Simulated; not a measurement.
# Ag2Cd4Sn2Se8, PBE: a self-consistent calculation at fixed positions

Program: an electronic-structure code (development build), plane waves with its own PAW datasets. The cell is a known structure type with other elements put in, at an estimated volume. It was generated, and needn't be a real material.

## Input

Lengths are in Å, energies in eV and positions fractional. Keys for the starting density, mixing and convergence are left out.

```yaml
crystal:
  lattice:
    - [8.465187, 0.0, 0.0]
    - [0.0, 7.217067, 0.0]
    - [0.0, 0.0, 6.865543]
  atoms:
    - { symbol: Ag, position: [0.0, 0.33896, 0.50805] }
    - { symbol: Ag, position: [0.5, 0.66104, 0.00805] }
    - { symbol: Cd, position: [0.25226, 0.82638, 0.51089] }
    - { symbol: Cd, position: [0.24774, 0.17362, 0.01089] }
    - { symbol: Cd, position: [0.74774, 0.82638, 0.51089] }
    - { symbol: Cd, position: [0.75226, 0.17362, 0.01089] }
    - { symbol: Sn, position: [0.5, 0.32571, 0.50781] }
    - { symbol: Sn, position: [0.0, 0.67429, 0.00781] }
    - { symbol: Se, position: [0.26431, 0.1725, 0.3949] }
    - { symbol: Se, position: [0.23569, 0.8275, 0.8949] }
    - { symbol: Se, position: [0.73569, 0.1725, 0.3949] }
    - { symbol: Se, position: [0.76431, 0.8275, 0.8949] }
    - { symbol: Se, position: [0.0, 0.6778, 0.3619] }
    - { symbol: Se, position: [0.5, 0.3222, 0.8619] }
    - { symbol: Se, position: [0.5, 0.6394, 0.3949] }
    - { symbol: Se, position: [0.0, 0.3606, 0.8949] }
kpoints:
  mp_grid: { grid: [2, 3, 3], shift: [0.0, 0.5, 0.5] }
magnetization:
  spin_polarized: false
scf:
  occupations: { method: methfessel_paxton, width: 0.0712 }
  lower_state_search: "off"
hamiltonian:
  pseudopotentials: { kind: paw }
  xc: pbe
basis:
  ecutwfc: 420
```

## Result

- Free energy: -104002.7251 eV per cell, -6500.1703 eV per atom (its zero depends on the PAW datasets)
- Energy extrapolated to zero smearing: -104002.7239 eV per cell
- Valence electrons: 274
- k-points at the start of the run: 8
- Spin: not polarised

Electrons near each atom are the smooth valence density's integral over a sphere (radii in Å: Ag 1.40, Cd 1.40, Sn 1.40, Se 1.40). The spheres may overlap, only waves up to 11 Å⁻¹ are summed, and the values aren't ionic charges.

| Atom | Electrons |
|---|---|
| Ag 1 | 18.07 |
| Ag 2 | 18.07 |
| Cd 3 | 18.80 |
| Cd 4 | 18.80 |
| Cd 5 | 18.80 |
| Cd 6 | 18.80 |
| Sn 7 | 12.64 |
| Sn 8 | 12.64 |
| Se 9 | 15.20 |
| Se 10 | 15.20 |
| Se 11 | 15.20 |
| Se 12 | 15.20 |
| Se 13 | 15.23 |
| Se 14 | 15.23 |
| Se 15 | 15.22 |
| Se 16 | 15.22 |

Long-wave Fourier components of the smooth valence density, as its integral over the cell times exp(-iG·r), in electrons:

| h k l | d, Å | Re | Im |
|---|---|---|---|
| 0 1 0 | 7.217 | -0.20 | 0.00 |
| 1 1 0 | 5.492 | 0.00 | -0.57 |
| 1 -1 0 | 5.492 | 0.00 | 0.57 |
| 1 0 1 | 5.332 | -1.40 | -0.62 |
| 1 0 -1 | 5.332 | -1.40 | 0.62 |
| 0 1 1 | 4.974 | 0.21 | -7.29 |
| 0 1 -1 | 4.974 | -0.21 | -7.29 |
| 1 1 1 | 4.289 | 3.19 | -0.53 |
| 1 1 -1 | 4.289 | 3.19 | 0.53 |
| 1 -1 1 | 4.289 | 3.19 | -0.53 |
| 1 -1 -1 | 4.289 | 3.19 | 0.53 |
| 2 0 0 | 4.233 | -12.2 | 0.00 |
| 2 1 0 | 3.651 | -100 | 0.00 |
| 2 -1 0 | 3.651 | -100 | 0.00 |

This state isn't known to be the ground state.
